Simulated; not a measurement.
# CsAu, RPBE: a self-consistent calculation at fixed positions

Program: an electronic-structure code (development build), plane waves with its own PAW datasets. The cell matches entry 1510100 of the Crystallography Open Database, at 1.049 times its volume per atom.

## Input

Lengths are in Å, energies in eV and positions fractional. Keys for the starting density, mixing and convergence are left out.

```yaml
crystal:
  lattice:
    - [4.330996, 0.0, 0.0]
    - [0.0, 4.330996, 0.0]
    - [0.0, 0.0, 4.330996]
  atoms:
    - { symbol: Cs, position: [0.5, 0.5, 0.5] }
    - { symbol: Au, position: [0.0, 0.0, 0.0] }
kpoints:
  mp_grid: { grid: [4, 4, 4], shift: [0.5, 0.5, 0.5] }
magnetization:
  spin_polarized: false
scf:
  occupations: { method: cold, width: 0.0114 }
  lower_state_search: "off"
hamiltonian:
  pseudopotentials: { kind: paw }
  xc: rpbe
basis:
  ecutwfc: 420
```

## Result

- Free energy: -18844.6389 eV per cell, -9422.3195 eV per atom (its zero depends on the PAW datasets)
- Energy extrapolated to zero smearing: -18844.6389 eV per cell
- Valence electrons: 28
- k-points at the start of the run: 4
- Spin: not polarised

Electrons near each atom are the smooth valence density's integral over a sphere (radii in Å: Cs 1.40, Au 1.40). The spheres may overlap, only waves up to 11 Å⁻¹ are summed, and the values aren't ionic charges.

| Atom | Electrons |
|---|---|
| Cs 1 | 6.71 |
| Au 2 | 17.78 |

Long-wave Fourier components of the smooth valence density, as its integral over the cell times exp(-iG·r), in electrons:

| h k l | d, Å | Re | Im |
|---|---|---|---|
| 0 0 1 | 4.331 | 9.98 | 0.00 |
| 0 1 0 | 4.331 | 9.98 | 0.00 |
| 1 0 0 | 4.331 | 9.98 | 0.00 |
| 0 1 1 | 3.062 | 15.1 | 0.00 |
| 0 1 -1 | 3.062 | 15.1 | 0.00 |
| 1 0 1 | 3.062 | 15.1 | 0.00 |
| 1 0 -1 | 3.062 | 15.1 | 0.00 |
| 1 1 0 | 3.062 | 15.1 | 0.00 |
| 1 -1 0 | 3.062 | 15.1 | 0.00 |
| 1 1 1 | 2.501 | 7.83 | 0.00 |
| 1 1 -1 | 2.501 | 7.83 | 0.00 |
| 1 -1 1 | 2.501 | 7.83 | 0.00 |
| 1 -1 -1 | 2.501 | 7.83 | 0.00 |
| 0 0 2 | 2.166 | 9.04 | 0.00 |

This state isn't known to be the ground state.
